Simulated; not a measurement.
# Yb2Au2Sb2, r2SCAN: a self-consistent calculation at fixed positions

Program: an electronic-structure code (development build), plane waves with its own PAW datasets. The cell matches entry 1510287 of the Crystallography Open Database, at 1.033 times its volume per atom.

## Input

Lengths are in Å, energies in eV and positions fractional. Keys for the starting density, mixing and convergence are left out.

```yaml
crystal:
  lattice:
    - [4.500741, 0.0, 0.0]
    - [-2.25037, 3.897761, 0.0]
    - [0.0, 0.0, 8.08253]
  atoms:
    - { symbol: Yb, position: [0.0, 0.0, 0.25] }
    - { symbol: Yb, position: [0.0, 0.0, 0.75] }
    - { symbol: Au, position: [0.3333, 0.6667, 0.044] }
    - { symbol: Au, position: [0.6666, 0.3333, 0.544] }
    - { symbol: Sb, position: [0.3333, 0.6667, 0.48] }
    - { symbol: Sb, position: [0.6666, 0.3333, 0.98] }
kpoints:
  mp_grid: { grid: [5, 5, 3], shift: [0.0, 0.0, 0.5] }
magnetization:
  spin_polarized: false
scf:
  occupations: { method: fermi_dirac }
  lower_state_search: standard
hamiltonian:
  pseudopotentials: { kind: paw }
  xc: r2scan
basis:
  ecutwfc: 500
```

## Result

- Free energy: -66942.1915 eV per cell, -11157.0319 eV per atom (its zero depends on the PAW datasets)
- Energy extrapolated to zero smearing: -66942.1292 eV per cell
- Valence electrons: 116
- k-points at the start of the run: 24
- Spin: not polarised

Electrons near each atom are the smooth valence density's integral over a sphere (radii in Å: Yb 1.40, Au 1.40, Sb 1.40). The spheres may overlap, only waves up to 11 Å⁻¹ are summed, and the values aren't ionic charges.

| Atom | Electrons |
|---|---|
| Yb 1 | 22.04 |
| Yb 2 | 22.04 |
| Au 3 | 18.06 |
| Au 4 | 18.06 |
| Sb 5 | 13.35 |
| Sb 6 | 13.35 |

Long-wave Fourier components of the smooth valence density, as its integral over the cell times exp(-iG·r), in electrons:

| h k l | d, Å | Re | Im |
|---|---|---|---|
| 0 0 2 | 4.041 | 7.64 | -9.74 |
| 0 1 0 | 3.898 | 12.5 | 0.00 |
| 1 0 0 | 3.898 | 12.5 | -0.01 |
| 1 -1 0 | 3.898 | 12.5 | -0.01 |
| 0 1 1 | 3.511 | 8.51 | 4.86 |
| 0 1 -1 | 3.511 | -8.51 | 4.86 |
| 1 0 1 | 3.511 | -8.51 | -4.86 |
| 1 0 -1 | 3.511 | 8.51 | -4.85 |
| 1 -1 1 | 3.511 | 8.51 | 4.86 |
| 1 -1 -1 | 3.511 | -8.51 | 4.85 |
| 0 1 2 | 2.805 | -49.1 | 3.65 |
| 0 1 -2 | 2.805 | -49.1 | -3.65 |
| 1 0 2 | 2.805 | -49.1 | 3.65 |
| 1 0 -2 | 2.805 | -49.1 | -3.66 |

This state isn't known to be the ground state.
